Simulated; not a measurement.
# Ga4Os4Eu2, a composed functional: a self-consistent calculation at fixed positions

Program: an electronic-structure code (development build), plane waves with its own PAW datasets. The cell is a known structure type with other elements put in, then strained and with its atoms displaced. It was generated, and needn't be a real material.

## Input

Lengths are in Å, energies in eV and positions fractional. Keys for the starting density, mixing and convergence are left out.

```yaml
crystal:
  lattice:
    - [-0.033111, 5.084958, 3.320045]
    - [0.081642, -5.030735, 3.235807]
    - [5.509066, -0.09265, -3.234866]
  atoms:
    - { symbol: Ga, position: [0.690112, 0.763038, 0.264601] }
    - { symbol: Ga, position: [0.037743, 0.476475, 0.231623] }
    - { symbol: Ga, position: [0.276744, 0.212701, 0.76357] }
    - { symbol: Ga, position: [0.902736, 0.522255, 0.694456] }
    - { symbol: Os, position: [0.686827, 0.441986, 0.942895] }
    - { symbol: Os, position: [0.98553, 0.790853, 0.550929] }
    - { symbol: Os, position: [0.244898, 0.473088, 0.025784] }
    - { symbol: Os, position: [0.992646, 0.227652, 0.504603] }
    - { symbol: Eu, position: [0.345328, 0.127101, 0.238704] }
    - { symbol: Eu, position: [0.633078, 0.889677, 0.734089] }
kpoints:
  mp_grid: { grid: [4, 4, 3], shift: [0.0, 0.5, 0.0] }
magnetization:
  spin_polarized: false
scf:
  occupations: { method: fermi_dirac }
  lower_state_search: "off"
hamiltonian:
  pseudopotentials: { kind: paw }
  xc: { exchange: { rpw86: 0.86, b88: 0.14 }, correlation: lda }
basis:
  ecutwfc: 420
```

## Result

- Free energy: -79321.3384 eV per cell, -7932.1338 eV per atom (its zero depends on the PAW datasets)
- Energy extrapolated to zero smearing: -79320.9211 eV per cell
- Valence electrons: 150
- k-points at the start of the run: 24
- Spin: not polarised

Electrons near each atom are the smooth valence density's integral over a sphere (radii in Å: Ga 1.40, Os 1.40, Eu 1.40). The spheres may overlap, only waves up to 11 Å⁻¹ are summed, and the values aren't ionic charges.

| Atom | Electrons |
|---|---|
| Ga 1 | 13.54 |
| Ga 2 | 13.22 |
| Ga 3 | 14.79 |
| Ga 4 | 13.62 |
| Os 5 | 15.47 |
| Os 6 | 15.92 |
| Os 7 | 15.64 |
| Os 8 | 15.48 |
| Eu 9 | 14.76 |
| Eu 10 | 14.77 |

Long-wave Fourier components of the smooth valence density, as its integral over the cell times exp(-iG·r), in electrons:

| h k l | d, Å | Re | Im |
|---|---|---|---|
| 0 0 1 | 5.532 | -3.44 | 6.56 |
| 1 -1 0 | 5.056 | 11.8 | -2.01 |
| 1 0 0 | 4.956 | 18.9 | 2.86 |
| 1 0 -1 | 4.955 | -16.0 | -10.8 |
| 0 1 0 | 4.945 | -18.9 | -7.97 |
| 0 1 -1 | 4.846 | -25.0 | -11.8 |
| 1 -1 -1 | 3.776 | -6.23 | -1.55 |
| 1 -1 1 | 3.689 | 3.86 | 0.42 |
| 1 1 -1 | 3.277 | 2.41 | 0.46 |
| 0 1 1 | 3.093 | -18.7 | -5.70 |
| 1 0 1 | 3.071 | -32.5 | -6.50 |
| 1 0 -2 | 3.070 | 21.8 | 12.7 |
| 0 1 -2 | 3.020 | -20.2 | -6.80 |
| 2 -1 -1 | 2.922 | -25.6 | -7.28 |

A later search on this cell and these settings reached a state 1.3 meV per atom lower, so the state above isn't the ground state.
